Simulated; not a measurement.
# Tl3Tb, ωPBEh: a self-consistent calculation at fixed positions

Program: an electronic-structure code (development build), plane waves with its own PAW datasets. The cell is a known structure type with other elements put in, at an estimated volume. It was generated, and needn't be a real material.

## Input

Lengths are in Å, energies in eV and positions fractional. Keys for the starting density, mixing and convergence are left out.

```yaml
crystal:
  lattice:
    - [4.695641, 0.0, 0.0]
    - [0.0, 4.695641, 0.0]
    - [0.0, 0.0, 4.695641]
  atoms:
    - { symbol: Tl, position: [0.0, 0.5, 0.5] }
    - { symbol: Tl, position: [0.5, 0.0, 0.5] }
    - { symbol: Tl, position: [0.5, 0.5, 0.0] }
    - { symbol: Tb, position: [0.0, 0.0, 0.0] }
kpoints:
  mp_grid: { grid: [2, 2, 2], shift: [0, 0, 0] }
magnetization:
  spin_polarized: false
scf:
  occupations: { method: fermi_dirac, width: 0.0148 }
hamiltonian:
  pseudopotentials: { kind: paw }
  xc: wpbeh
basis:
  ecutwfc: 420
```

## Result

The hybrid ran on the mesh above. Its free energy and density were then corrected to a 4×4×4 mesh, by adding the change that a PBE run showed between the two meshes.

- Free energy: -44239.6649 eV per cell, -11059.9162 eV per atom (its zero depends on the PAW datasets)
- Valence electrons: 58
- Spin: not polarised

Electrons near each atom are the smooth valence density's integral over a sphere (radii in Å: Tl 1.40, Tb 1.40). The spheres may overlap, only waves up to 11 Å⁻¹ are summed, and the values aren't ionic charges.

| Atom | Electrons |
|---|---|
| Tl 1 | 11.33 |
| Tl 2 | 11.34 |
| Tl 3 | 11.33 |
| Tb 4 | 16.67 |

Long-wave Fourier components of the smooth valence density, as its integral over the cell times exp(-iG·r), in electrons:

| h k l | d, Å | Re | Im |
|---|---|---|---|
| 0 0 1 | 4.696 | 5.14 | 0.00 |
| 0 1 0 | 4.696 | 5.15 | 0.00 |
| 1 0 0 | 4.696 | 5.14 | 0.00 |
| 0 1 1 | 3.320 | 4.57 | 0.00 |
| 0 1 -1 | 3.320 | 4.57 | 0.00 |
| 1 0 1 | 3.320 | 4.63 | 0.00 |
| 1 0 -1 | 3.320 | 4.55 | 0.00 |
| 1 1 0 | 3.320 | 4.57 | 0.00 |
| 1 -1 0 | 3.320 | 4.57 | 0.00 |
| 1 1 1 | 2.711 | 28.9 | 0.00 |
| 1 1 -1 | 2.711 | 28.8 | 0.00 |
| 1 -1 1 | 2.711 | 28.9 | 0.00 |
| 1 -1 -1 | 2.711 | 28.8 | 0.00 |
| 0 0 2 | 2.348 | 24.1 | 0.00 |

A later search on this cell and these settings reached a lower state, so the state above isn't the ground state.
